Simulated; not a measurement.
# Ni4Na4O8, r2SCAN: a self-consistent calculation at fixed positions

Program: an electronic-structure code (development build), plane waves with its own PAW datasets. The cell is a known structure type with other elements put in, at an estimated volume. It was generated, and needn't be a real material.

## Input

Lengths are in Å, energies in eV and positions fractional. Keys for the starting density, mixing and convergence are left out.

```yaml
crystal:
  lattice:
    - [5.646908, 0.0, 0.0]
    - [0.0, 7.104432, 0.0]
    - [0.0, 0.0, 5.353213]
  atoms:
    - { symbol: Ni, position: [0.062, 0.13, 0.0] }
    - { symbol: Ni, position: [0.938, 0.87, 0.5] }
    - { symbol: Ni, position: [0.438, 0.63, 0.5] }
    - { symbol: Ni, position: [0.562, 0.37, 0.0] }
    - { symbol: Na, position: [0.416, 0.151, 0.489] }
    - { symbol: Na, position: [0.584, 0.849, 0.989] }
    - { symbol: Na, position: [0.084, 0.651, 0.989] }
    - { symbol: Na, position: [0.916, 0.349, 0.489] }
    - { symbol: O, position: [0.043, 0.084, 0.339] }
    - { symbol: O, position: [0.957, 0.916, 0.839] }
    - { symbol: O, position: [0.457, 0.584, 0.839] }
    - { symbol: O, position: [0.543, 0.416, 0.339] }
    - { symbol: O, position: [0.38, 0.153, 0.927] }
    - { symbol: O, position: [0.62, 0.847, 0.427] }
    - { symbol: O, position: [0.12, 0.653, 0.427] }
    - { symbol: O, position: [0.88, 0.347, 0.927] }
kpoints:
  mp_grid: { grid: [3, 3, 4], shift: [0.0, 0.0, 0.5] }
magnetization:
  spin_polarized: false
scf:
  occupations: { method: fermi_dirac, width: 0.0165 }
  lower_state_search: "off"
hamiltonian:
  pseudopotentials: { kind: paw }
  xc: r2scan
basis:
  ecutwfc: 500
```

## Result

- Free energy: -33879.9997 eV per cell, -2117.5000 eV per atom (its zero depends on the PAW datasets)
- Energy extrapolated to zero smearing: -33879.9927 eV per cell
- Valence electrons: 156
- k-points at the start of the run: 8
- Spin: not polarised

Electrons near each atom are the smooth valence density's integral over a sphere (radii in Å: Ni 1.38, Na 1.40, O 0.95). The spheres may overlap, only waves up to 11 Å⁻¹ are summed, and the values aren't ionic charges.

| Atom | Electrons |
|---|---|
| Ni 1 | 18.39 |
| Ni 2 | 18.39 |
| Ni 3 | 18.39 |
| Ni 4 | 18.39 |
| Na 5 | 8.41 |
| Na 6 | 8.41 |
| Na 7 | 8.41 |
| Na 8 | 8.41 |
| O 9 | 5.66 |
| O 10 | 5.66 |
| O 11 | 5.66 |
| O 12 | 5.66 |
| O 13 | 5.62 |
| O 14 | 5.62 |
| O 15 | 5.62 |
| O 16 | 5.62 |

Long-wave Fourier components of the smooth valence density, as its integral over the cell times exp(-iG·r), in electrons:

| h k l | d, Å | Re | Im |
|---|---|---|---|
| 1 1 0 | 4.421 | 32.6 | 0.00 |
| 1 -1 0 | 4.421 | 32.6 | 0.00 |
| 0 1 1 | 4.275 | -3.09 | -30.1 |
| 0 1 -1 | 4.275 | 3.09 | -30.1 |
| 0 2 0 | 3.552 | -9.71 | 0.00 |
| 1 1 1 | 3.409 | -1.04 | -10.9 |
| 1 1 -1 | 3.409 | 1.04 | -10.9 |
| 1 -1 1 | 3.409 | -1.04 | -10.9 |
| 1 -1 -1 | 3.409 | 1.04 | -10.9 |
| 1 2 0 | 3.007 | -49.0 | 0.00 |
| 1 -2 0 | 3.007 | 49.0 | 0.00 |
| 2 0 0 | 2.824 | 65.8 | 0.00 |
| 0 0 2 | 2.677 | 78.5 | 31.7 |
| 2 1 0 | 2.624 | 1.41 | 0.00 |

This state isn't known to be the ground state.
